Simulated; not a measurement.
# Rh3In3Gd2, LDA +U: a self-consistent calculation at fixed positions

Program: an electronic-structure code (development build), plane waves with its own PAW datasets. The cell is a crystal's, with a point defect. It was generated, and needn't be a real material.

## Input

Lengths are in Å, energies in eV and positions fractional. Keys for the starting density, mixing and convergence are left out.

```yaml
crystal:
  lattice:
    - [7.669093, -0.00739, 0.058248]
    - [-3.840947, 6.706002, -0.017907]
    - [0.030577, 0.006799, 3.999961]
  atoms:
    - { symbol: Rh, position: [0.289997, 0.642136, 0.042391] }
    - { symbol: Rh, position: [0.66449, 0.324076, 0.972884] }
    - { symbol: Rh, position: [0.962567, 0.004042, 0.517936] }
    - { symbol: In, position: [0.254849, 0.013989, 0.878168] }
    - { symbol: In, position: [0.764345, 0.76433, 0.946112] }
    - { symbol: In, position: [0.97871, 0.215056, 0.072166] }
    - { symbol: Gd, position: [0.628695, 0.035155, 0.520872] }
    - { symbol: Gd, position: [0.983852, 0.531922, 0.552098] }
kpoints:
  mp_grid: { grid: [3, 3, 5], shift: [0.0, 0.5, 0.0] }
magnetization:
  spin_polarized: false
scf:
  occupations: { method: fermi_dirac }
hamiltonian:
  pseudopotentials: { kind: paw }
  xc: lda
  hubbard:
    projectors: all-electron-ortho-atomic
    sites:
      - { species: Gd, l: f, u: 3.99, j: 0.53 }
      - { species: Rh, l: d, u: 4.34, j: 0.64 }
basis:
  ecutwfc: 420
```

## Result

- Free energy: -53437.9035 eV per cell, -6679.7379 eV per atom (its zero depends on the PAW datasets)
- Energy extrapolated to zero smearing: -53437.7735 eV per cell
- Valence electrons: 126
- k-points at the start of the run: 23
- Spin: not polarised

Electrons near each atom are the smooth valence density's integral over a sphere (radii in Å: Rh 1.40, In 1.40, Gd 1.40). The spheres may overlap, only waves up to 11 Å⁻¹ are summed, and the values aren't ionic charges.

| Atom | Electrons |
|---|---|
| Rh 1 | 16.11 |
| Rh 2 | 16.27 |
| Rh 3 | 16.67 |
| In 4 | 11.42 |
| In 5 | 11.54 |
| In 6 | 11.76 |
| Gd 7 | 16.02 |
| Gd 8 | 15.94 |

Eigenvalues of the Hubbard occupation matrices (for one spin):

- Rh 1 4d: 0.82 0.86 0.87 0.90 0.91
- Rh 2 4d: 0.82 0.85 0.88 0.88 0.91
- Rh 3 4d: 0.83 0.85 0.88 0.90 0.91
- Gd 7 4f: 0.00 0.01 0.01 0.93 0.95 0.96 0.97
- Gd 8 4f: 0.00 0.01 0.01 0.86 0.97 0.98 0.99

Long-wave Fourier components of the smooth valence density, as its integral over the cell times exp(-iG·r), in electrons:

| h k l | d, Å | Re | Im |
|---|---|---|---|
| 0 1 0 | 6.702 | 13.5 | -3.33 |
| 1 -1 0 | 6.662 | -17.8 | 7.41 |
| 1 0 0 | 6.651 | 20.0 | 16.4 |
| 0 0 1 | 4.000 | 11.2 | 11.6 |
| 1 -2 0 | 3.864 | 30.7 | -2.82 |
| 1 1 0 | 3.857 | 11.3 | 5.21 |
| 2 -1 0 | 3.834 | 17.8 | 11.1 |
| 1 0 1 | 3.450 | -18.5 | -10.4 |
| 1 -1 1 | 3.447 | 17.9 | -5.47 |
| 0 1 1 | 3.440 | -18.5 | 4.61 |
| 0 1 -1 | 3.429 | -14.5 | -6.36 |
| 1 -1 -1 | 3.412 | -9.40 | -5.50 |
| 1 0 -1 | 3.405 | -12.2 | -10.6 |
| 0 2 0 | 3.351 | 15.7 | -15.5 |

This state isn't known to be the ground state.
